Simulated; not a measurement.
# Sc2O4Br2Sb2, r2SCAN: a self-consistent calculation at fixed positions

Program: an electronic-structure code (development build), plane waves with its own PAW datasets. The cell is a known structure type with other elements put in, at an estimated volume. It was generated, and needn't be a real material.

## Input

Lengths are in Å, energies in eV and positions fractional. Keys for the starting density, mixing and convergence are left out.

```yaml
crystal:
  lattice:
    - [5.674213, 0.0, 0.0]
    - [2.837107, -6.205352, 0.0]
    - [0.0, 0.0, -5.349224]
  atoms:
    - { symbol: Sc, position: [0.8711, 0.2578, 0.75] }
    - { symbol: Sc, position: [0.1289, 0.7422, 0.25] }
    - { symbol: O, position: [0.2839, 0.0, 0.0] }
    - { symbol: O, position: [0.7161, 0.0, 0.5] }
    - { symbol: O, position: [0.7161, 0.0, 0.0] }
    - { symbol: O, position: [0.2839, 0.0, 0.5] }
    - { symbol: Br, position: [0.2468, 0.5064, 0.75] }
    - { symbol: Br, position: [0.7532, 0.4936, 0.25] }
    - { symbol: Sb, position: [0.5694, 0.8612, 0.75] }
    - { symbol: Sb, position: [0.4306, 0.1388, 0.25] }
kpoints:
  mp_grid: { grid: [4, 3, 4], shift: [0.5, 0.5, 0.0] }
magnetization:
  spin_polarized: false
scf:
  occupations: { method: gaussian, width: 0.2197 }
  lower_state_search: "off"
hamiltonian:
  pseudopotentials: { kind: paw }
  xc: r2scan
basis:
  ecutwfc: 500
```

## Result

- Free energy: -25144.0746 eV per cell, -2514.4075 eV per atom (its zero depends on the PAW datasets)
- Energy extrapolated to zero smearing: -25143.9321 eV per cell
- Valence electrons: 90
- k-points at the start of the run: 18
- Spin: not polarised

Electrons near each atom are the smooth valence density's integral over a sphere (radii in Å: Sc 1.40, O 0.95, Br 1.40, Sb 1.40). The spheres may overlap, only waves up to 11 Å⁻¹ are summed, and the values aren't ionic charges.

| Atom | Electrons |
|---|---|
| Sc 1 | 9.17 |
| Sc 2 | 9.17 |
| O 3 | 5.78 |
| O 4 | 5.78 |
| O 5 | 5.78 |
| O 6 | 5.78 |
| Br 7 | 6.11 |
| Br 8 | 6.11 |
| Sb 9 | 13.57 |
| Sb 10 | 13.57 |

Long-wave Fourier components of the smooth valence density, as its integral over the cell times exp(-iG·r), in electrons:

| h k l | d, Å | Re | Im |
|---|---|---|---|
| 0 1 0 | 6.205 | 26.7 | 0.00 |
| 1 0 0 | 5.160 | -14.3 | 0.00 |
| 1 1 0 | 5.160 | -14.3 | 0.00 |
| 0 1 1 | 4.052 | -1.67 | 0.00 |
| 0 1 -1 | 4.052 | 1.67 | 0.00 |
| 1 0 1 | 3.714 | -11.5 | 0.00 |
| 1 0 -1 | 3.714 | 11.5 | 0.00 |
| 1 1 1 | 3.714 | 11.5 | 0.00 |
| 1 1 -1 | 3.714 | -11.5 | 0.00 |
| 1 2 0 | 3.343 | -19.2 | 0.00 |
| 1 -1 0 | 3.343 | -19.2 | 0.00 |
| 0 2 0 | 3.103 | 8.37 | 0.00 |
| 2 1 0 | 2.837 | 18.3 | 0.00 |
| 1 2 1 | 2.835 | 29.2 | 0.00 |

This state isn't known to be the ground state.
